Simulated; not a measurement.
# Sr3OV, r2SCAN with spin-orbit coupling: a self-consistent calculation at fixed positions

Program: an electronic-structure code (development build), plane waves with its own PAW datasets. The cell is a known structure type with other elements put in, at an estimated volume. It was generated, and needn't be a real material.

## Input

Lengths are in Å, energies in eV and positions fractional. Keys for the starting density, mixing and convergence are left out.

```yaml
crystal:
  lattice:
    - [5.014483, 0.0, 0.0]
    - [0.0, 5.014483, 0.0]
    - [0.0, 0.0, 5.014483]
  atoms:
    - { symbol: Sr, position: [0.0, 0.5, 0.5] }
    - { symbol: Sr, position: [0.5, 0.0, 0.5] }
    - { symbol: Sr, position: [0.5, 0.5, 0.0] }
    - { symbol: O, position: [0.5, 0.5, 0.5] }
    - { symbol: V, position: [0.0, 0.0, 0.0], spin: 2, spin_axis: [1.0, 0.0, 0.0] }
kpoints:
  mp_grid: { grid: [4, 4, 4], shift: [0.0, 0.0, 0.0] }
magnetization:
  noncollinear: true
  spin_orbit: true
scf:
  occupations: { method: gaussian, width: 0.0413 }
hamiltonian:
  pseudopotentials: { kind: paw_fr }
  xc: r2scan
basis:
  ecutwfc: 500
```

## Result

- Free energy: -14138.2190 eV per cell, -2827.6438 eV per atom (its zero depends on the PAW datasets)
- Energy extrapolated to zero smearing: -14138.2178 eV per cell
- Valence electrons: 49
- k-points at the start of the run: 18
- Spin: spinor wavefunctions
- Total spin moment of the cell: about (4.8, 0.0, 0.0) μB

Electrons near each atom are the smooth valence density's integral over a sphere (radii in Å: Sr 1.40, O 0.95, V 1.40). The spheres may overlap, only waves up to 11 Å⁻¹ are summed, and the values aren't ionic charges. The spin moments are the program's own, under a smooth weight round each atom that overlaps its neighbours', so an atom can show some of a neighbour's spin and they needn't add up to the total.

| Atom | Electrons | Spin moment (x, y, z), μB |
|---|---|---|
| Sr 1 | 8.13 | 0.07, 0.00, 0.00 |
| Sr 2 | 8.13 | 0.07, 0.00, 0.00 |
| Sr 3 | 8.13 | 0.07, 0.00, 0.00 |
| O 4 | 5.71 | 0.03, 0.00, 0.00 |
| V 5 | 11.79 | 2.76, 0.00, 0.00 |

Long-wave Fourier components of the smooth valence density, as its integral over the cell times exp(-iG·r), in electrons:

| h k l | d, Å | Re | Im |
|---|---|---|---|
| 0 0 1 | 5.014 | -1.75 | 0.00 |
| 0 1 0 | 5.014 | -1.75 | 0.00 |
| 1 0 0 | 5.014 | -1.75 | 0.00 |
| 0 1 1 | 3.546 | 8.77 | 0.00 |
| 0 1 -1 | 3.546 | 8.77 | 0.00 |
| 1 0 1 | 3.546 | 8.77 | 0.00 |
| 1 0 -1 | 3.546 | 8.77 | 0.00 |
| 1 1 0 | 3.546 | 8.77 | 0.00 |
| 1 -1 0 | 3.546 | 8.77 | 0.00 |
| 1 1 1 | 2.895 | 16.8 | 0.00 |
| 1 1 -1 | 2.895 | 16.8 | 0.00 |
| 1 -1 1 | 2.895 | 16.8 | 0.00 |
| 1 -1 -1 | 2.895 | 16.8 | 0.00 |
| 0 0 2 | 2.507 | 22.4 | 0.00 |

This state isn't known to be the ground state.
